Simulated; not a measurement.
# SrSi6, PBE: a self-consistent calculation at fixed positions

Program: an electronic-structure code (development build), plane waves with its own PAW datasets. The cell is a known structure type with other elements put in, then strained and with its atoms displaced. It was generated, and needn't be a real material.

## Input

Lengths are in Å, energies in eV and positions fractional. Keys for the starting density, mixing and convergence are left out.

```yaml
crystal:
  lattice:
    - [4.892971, -0.070455, -0.04803]
    - [-0.070455, 5.149603, 0.008849]
    - [-0.04803, 0.008849, 5.006164]
  atoms:
    - { symbol: Sr, position: [0.504903, 0.500386, 0.478069] }
    - { symbol: Si, position: [0.002795, 0.98813, 0.288214] }
    - { symbol: Si, position: [0.990501, 0.993308, 0.718471] }
    - { symbol: Si, position: [0.298409, 0.997277, 0.999386] }
    - { symbol: Si, position: [0.712192, 0.996865, 0.994371] }
    - { symbol: Si, position: [0.007569, 0.30158, 0.990505] }
    - { symbol: Si, position: [0.996871, 0.712527, 0.00554] }
kpoints:
  mp_grid: { grid: [4, 4, 4], shift: [0.0, 0.0, 0.0] }
magnetization:
  spin_polarized: false
scf:
  occupations: { method: fermi_dirac }
  lower_state_search: "off"
hamiltonian:
  pseudopotentials: { kind: paw }
  xc: pbe
basis:
  ecutwfc: 420
```

## Result

- Free energy: -7345.7606 eV per cell, -1049.3944 eV per atom (its zero depends on the PAW datasets)
- Energy extrapolated to zero smearing: -7345.6836 eV per cell
- Valence electrons: 34
- k-points at the start of the run: 36
- Spin: not polarised

Electrons near each atom are the smooth valence density's integral over a sphere (radii in Å: Sr 1.40, Si 1.40). The spheres may overlap, only waves up to 11 Å⁻¹ are summed, and the values aren't ionic charges.

| Atom | Electrons |
|---|---|
| Sr 1 | 7.97 |
| Si 2 | 4.80 |
| Si 3 | 4.96 |
| Si 4 | 4.91 |
| Si 5 | 5.08 |
| Si 6 | 4.57 |
| Si 7 | 4.96 |

Long-wave Fourier components of the smooth valence density, as its integral over the cell times exp(-iG·r), in electrons:

| h k l | d, Å | Re | Im |
|---|---|---|---|
| 0 1 0 | 5.148 | 1.93 | 0.52 |
| 0 0 1 | 5.005 | 2.27 | -0.79 |
| 1 0 0 | 4.891 | 1.85 | 0.31 |
| 1 -1 0 | 3.596 | 7.25 | -0.27 |
| 0 1 1 | 3.594 | 7.52 | 0.91 |
| 0 1 -1 | 3.583 | 7.04 | -0.77 |
| 1 0 -1 | 3.533 | 7.27 | -0.99 |
| 1 1 0 | 3.497 | 6.81 | 0.19 |
| 1 0 1 | 3.465 | 6.81 | 0.60 |
| 1 -1 -1 | 2.944 | -5.47 | 0.76 |
| 1 -1 1 | 2.898 | -5.86 | -0.46 |
| 1 1 -1 | 2.883 | -5.65 | 0.79 |
| 1 1 1 | 2.851 | -5.51 | -0.41 |
| 0 2 0 | 2.574 | 5.60 | 0.34 |

This state isn't known to be the ground state.
